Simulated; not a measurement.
# Cu2Sb8Hf4, r2SCAN: a self-consistent calculation at fixed positions

Program: an electronic-structure code (development build), plane waves with its own PAW datasets. The cell is a known structure type with other elements put in, then strained and with its atoms displaced. It was generated, and needn't be a real material.

## Input

Lengths are in Å, energies in eV and positions fractional. Keys for the starting density, mixing and convergence are left out.

```yaml
crystal:
  lattice:
    - [4.196266, 0.000799, -0.005379]
    - [2.094633, -18.376477, -0.043407]
    - [0.005366, -0.009268, -4.189501]
  atoms:
    - { symbol: Cu, position: [0.762205, 0.499233, 0.77016] }
    - { symbol: Cu, position: [0.269364, 0.506019, 0.229176] }
    - { symbol: Sb, position: [0.502506, 0.050883, 0.758973] }
    - { symbol: Sb, position: [0.522375, 0.95699, 0.250191] }
    - { symbol: Sb, position: [0.180692, 0.597566, 0.726477] }
    - { symbol: Sb, position: [0.74686, 0.4101, 0.259687] }
    - { symbol: Sb, position: [0.849121, 0.239058, 0.774355] }
    - { symbol: Sb, position: [0.1006, 0.773392, 0.215567] }
    - { symbol: Sb, position: [0.648754, 0.768423, 0.753803] }
    - { symbol: Sb, position: [0.418364, 0.232547, 0.235293] }
    - { symbol: Hf, position: [0.27906, 0.34794, 0.7694] }
    - { symbol: Hf, position: [0.63819, 0.651663, 0.234716] }
    - { symbol: Hf, position: [0.100697, 0.889147, 0.727356] }
    - { symbol: Hf, position: [0.976254, 0.095831, 0.307332] }
kpoints:
  mp_grid: { grid: [4, 1, 4], shift: [0.0, 0.5, 0.5] }
magnetization:
  spin_polarized: false
scf:
  occupations: { method: fermi_dirac, width: 0.0394 }
  lower_state_search: "off"
hamiltonian:
  pseudopotentials: { kind: paw }
  xc: r2scan
basis:
  ecutwfc: 500
```

## Result

- Free energy: -128187.2367 eV per cell, -9156.2312 eV per atom (its zero depends on the PAW datasets)
- Energy extrapolated to zero smearing: -128187.2141 eV per cell
- Valence electrons: 262
- k-points at the start of the run: 8
- Spin: not polarised

Electrons near each atom are the smooth valence density's integral over a sphere (radii in Å: Cu 1.40, Sb 1.40, Hf 1.40). The spheres may overlap, only waves up to 11 Å⁻¹ are summed, and the values aren't ionic charges.

| Atom | Electrons |
|---|---|
| Cu 1 | 18.45 |
| Cu 2 | 18.49 |
| Sb 3 | 13.33 |
| Sb 4 | 13.29 |
| Sb 5 | 13.26 |
| Sb 6 | 13.26 |
| Sb 7 | 13.31 |
| Sb 8 | 13.32 |
| Sb 9 | 13.32 |
| Sb 10 | 13.30 |
| Hf 11 | 23.85 |
| Hf 12 | 23.80 |
| Hf 13 | 23.79 |
| Hf 14 | 23.75 |

Long-wave Fourier components of the smooth valence density, as its integral over the cell times exp(-iG·r), in electrons:

| h k l | d, Å | Re | Im |
|---|---|---|---|
| 0 1 0 | 18.377 | -16.4 | 2.27 |
| 0 2 0 | 9.188 | 12.9 | 0.64 |
| 0 3 0 | 6.126 | -3.04 | -1.06 |
| 0 4 0 | 4.594 | -1.62 | -12.1 |
| 0 0 1 | 4.189 | 2.11 | 1.17 |
| 1 0 0 | 4.169 | 0.59 | -4.97 |
| 1 1 0 | 4.169 | 8.67 | -3.67 |
| 0 1 1 | 4.089 | -7.98 | 0.28 |
| 0 1 -1 | 4.081 | -15.8 | 1.73 |
| 1 -1 0 | 3.970 | 21.5 | -3.65 |
| 1 2 0 | 3.969 | 25.8 | 2.70 |
| 0 2 1 | 3.818 | -49.8 | -0.35 |
| 0 2 -1 | 3.806 | 38.6 | 10.2 |
| 0 5 0 | 3.675 | -28.0 | -11.4 |

This state isn't known to be the ground state.
